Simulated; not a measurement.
# Ti2P2, r2SCAN: a self-consistent calculation at fixed positions

Program: an electronic-structure code (development build), plane waves with its own PAW datasets. The cell is a known structure type with other elements put in, at an estimated volume. It was generated, and needn't be a real material.

## Input

Lengths are in Å, energies in eV and positions fractional. Keys for the starting density, mixing and convergence are left out.

```yaml
crystal:
  lattice:
    - [5.00041871, 2.50020936, 2.50020936]
    - [2.50020936, 5.00041871, 2.50020936]
    - [2.50020936, 2.50020936, 5.00041871]
  atoms:
    - { symbol: Ti, position: [0.0, 0.0, 0.0], spin: 1.0 }
    - { symbol: Ti, position: [0.5, 0.5, 0.5], spin: 1.0 }
    - { symbol: P, position: [0.25, 0.25, 0.25] }
    - { symbol: P, position: [0.75, 0.75, 0.75] }
kpoints:
  mp_grid: { grid: [6, 6, 6], shift: [0.0, 0.0, 0.0] }
magnetization:
  spin_polarized: true
scf:
  occupations: { method: fermi_dirac, width: 0.0783 }
hamiltonian:
  pseudopotentials: { kind: paw }
  xc: r2scan
basis:
  ecutwfc: 500
```

## Result

- Free energy: -6532.0120 eV per cell, -1633.0030 eV per atom (its zero depends on the PAW datasets)
- Energy extrapolated to zero smearing: -6531.9882 eV per cell
- Valence electrons: 34
- k-points at the start of the run: 32
- Spin: collinear, with every site's spin moment under 0.01 μB

Electrons near each atom are the smooth valence density's integral over a sphere (radii in Å: Ti 1.40, P 1.39). The spheres may overlap, only waves up to 11 Å⁻¹ are summed, and the values aren't ionic charges.

| Atom | Electrons |
|---|---|
| Ti 1 | 11.03 |
| Ti 2 | 11.03 |
| P 3 | 4.91 |
| P 4 | 4.91 |

Long-wave Fourier components of the smooth valence density, as the integral over the cell of the density times exp(-iG·r), in electrons:

| h k l | d, Å | Re | Im |
|---|---|---|---|
| 2 2 2 | 2.887 | 10.7 | 0.00 |
| 0 1 1 | 2.887 | 10.7 | 0.00 |
| 1 0 1 | 2.887 | 10.7 | 0.00 |
| 1 1 0 | 2.887 | 10.7 | 0.00 |
| 1 1 2 | 2.500 | 14.5 | 0.00 |
| 2 1 1 | 2.500 | 14.5 | 0.00 |
| 1 2 1 | 2.500 | 14.5 | 0.00 |
| 3 2 3 | 1.768 | 8.09 | 0.00 |
| 3 3 2 | 1.768 | 8.09 | 0.00 |
| 2 3 3 | 1.768 | 8.09 | 0.00 |
| 1 0 -1 | 1.768 | 8.08 | 0.00 |
| 0 1 -1 | 1.768 | 8.08 | 0.00 |
| 1 -1 0 | 1.768 | 8.08 | 0.00 |
| 4 3 3 | 1.508 | 6.55 | 0.00 |

This state isn't known to be the ground state.
